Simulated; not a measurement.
# TeO3, PBE: a self-consistent calculation at fixed positions

Program: an electronic-structure code (development build), plane waves with its own PAW datasets. The system is an isolated atom, molecule or cluster in a periodic box.

## Input

Lengths are in Å, energies in eV and positions fractional. Keys for the starting density, mixing and convergence are left out.

```yaml
crystal:
  lattice:
    - [14.643582, 0.0, 0.0]
    - [0.0, 14.643582, 0.0]
    - [0.0, 0.0, 14.643582]
  atoms:
    - { symbol: Te, position: [0.5, 0.5, 0.5] }
    - { symbol: O, position: [0.61488761, 0.5, 0.5] }
    - { symbol: O, position: [0.442556195, 0.599495589, 0.5] }
    - { symbol: O, position: [0.442556195, 0.400504411, 0.5] }
kpoints:
  mp_grid: { grid: [1, 1, 1], shift: [0.0, 0.0, 0.0] }
magnetization:
  spin_polarized: false
scf:
  occupations: { method: gaussian, width: 0.0684 }
  lower_state_search: "off"
hamiltonian:
  pseudopotentials: { kind: paw }
  xc: pbe
basis:
  ecutwfc: 420
```

## Result

- Free energy: -8673.9740 eV per cell, -2168.4935 eV per atom (its zero depends on the PAW datasets)
- Energy extrapolated to zero smearing: -8673.9740 eV per cell
- Valence electrons: 34
- k-points at the start of the run: 1
- Spin: not polarised

Electrons near each atom are the smooth valence density's integral over a sphere (radii in Å: Te 1.40, O 0.95). The spheres may overlap, only waves up to 11 Å⁻¹ are summed, and the values aren't ionic charges.

| Atom | Electrons |
|---|---|
| Te 1 | 16.19 |
| O 2 | 5.74 |
| O 3 | 5.74 |
| O 4 | 5.74 |

Long-wave Fourier components of the smooth valence density, as its integral over the cell times exp(-iG·r), in electrons:

| h k l | d, Å | Re | Im |
|---|---|---|---|
| 0 0 1 | 14.644 | -33.4 | 0.00 |
| 0 1 0 | 14.644 | -30.9 | 0.00 |
| 1 0 0 | 14.644 | -30.9 | -0.28 |
| 0 1 1 | 10.355 | 30.4 | 0.00 |
| 0 1 -1 | 10.355 | 30.4 | 0.00 |
| 1 0 1 | 10.355 | 30.4 | 0.28 |
| 1 0 -1 | 10.355 | 30.4 | 0.28 |
| 1 1 0 | 10.355 | 28.1 | -0.54 |
| 1 -1 0 | 10.355 | 28.1 | -0.54 |
| 1 1 1 | 8.454 | -27.6 | 0.53 |
| 1 1 -1 | 8.454 | -27.6 | 0.53 |
| 1 -1 1 | 8.454 | -27.6 | 0.53 |
| 1 -1 -1 | 8.454 | -27.6 | 0.53 |
| 0 0 2 | 7.322 | 31.6 | 0.00 |

This state isn't known to be the ground state.
